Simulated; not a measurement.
# Hf2Te2Ge2, PBE: a self-consistent calculation at fixed positions

Program: an electronic-structure code (development build), plane waves with its own PAW datasets. The cell is a slab in vacuum. It was generated, and needn't be a real material.

## Input

Lengths are in Å, energies in eV and positions fractional. Keys for the starting density, mixing and convergence are left out.

```yaml
crystal:
  lattice:
    - [3.841729, 0.0, 0.0]
    - [-0.020424, -3.866136, 0.0]
    - [0.0, 0.0, 23.9179161]
  atoms:
    - { symbol: Hf, position: [0.491579, 0.97969, 0.45684552] }
    - { symbol: Hf, position: [0.990611, 0.486743, 0.63265051] }
    - { symbol: Te, position: [0.522736, 0.009419, 0.59738289] }
    - { symbol: Te, position: [0.991096, 0.533478, 0.50367961] }
    - { symbol: Ge, position: [0.037917, 0.099652, 0.36734949] }
    - { symbol: Ge, position: [0.561969, 0.479945, 0.37657721] }
kpoints:
  mp_grid: { grid: [5, 5, 1], shift: [0.0, 0.0, 0.0] }
magnetization:
  spin_polarized: false
scf:
  occupations: { method: fermi_dirac }
hamiltonian:
  pseudopotentials: { kind: paw }
  xc: pbe
basis:
  ecutwfc: 420
efield:
  axis: 3
  dipole_correction: true
```

## Result

- Free energy: -53991.9777 eV per cell, -8998.6630 eV per atom (its zero depends on the PAW datasets)
- Energy extrapolated to zero smearing: -53991.8726 eV per cell
- Valence electrons: 112
- k-points at the start of the run: 13
- Spin: not polarised

Electrons near each atom are the smooth valence density's integral over a sphere (radii in Å: Hf 1.40, Te 1.40, Ge 1.40). The spheres may overlap, only waves up to 11 Å⁻¹ are summed, and the values aren't ionic charges.

| Atom | Electrons |
|---|---|
| Hf 1 | 24.02 |
| Hf 2 | 23.93 |
| Te 3 | 14.31 |
| Te 4 | 14.28 |
| Ge 5 | 12.97 |
| Ge 6 | 13.09 |

Long-wave Fourier components of the smooth valence density, as the integral over the cell of the density times exp(-iG·r), in electrons:

| h k l | d, Å | Re | Im |
|---|---|---|---|
| 0 0 1 | 23.918 | -90.3 | 1.61 |
| 0 0 2 | 11.959 | 38.7 | -0.10 |
| 0 0 3 | 7.973 | 11.5 | -5.35 |
| 0 0 4 | 5.979 | -33.6 | 12.8 |
| 0 0 5 | 4.784 | 21.7 | -19.3 |
| 0 0 6 | 3.986 | 8.39 | 22.3 |
| 0 1 0 | 3.866 | -1.76 | -5.22 |
| 1 0 0 | 3.842 | 0.46 | 3.95 |
| 0 1 1 | 3.817 | -5.54 | -10.4 |
| 0 1 -1 | 3.817 | 1.36 | 14.7 |
| 1 0 1 | 3.793 | 2.68 | 9.98 |
| 1 0 -1 | 3.793 | 4.88 | -15.9 |
| 0 1 2 | 3.679 | 14.5 | 22.4 |
| 0 1 -2 | 3.679 | 6.08 | -12.5 |

This state isn't known to be the ground state.
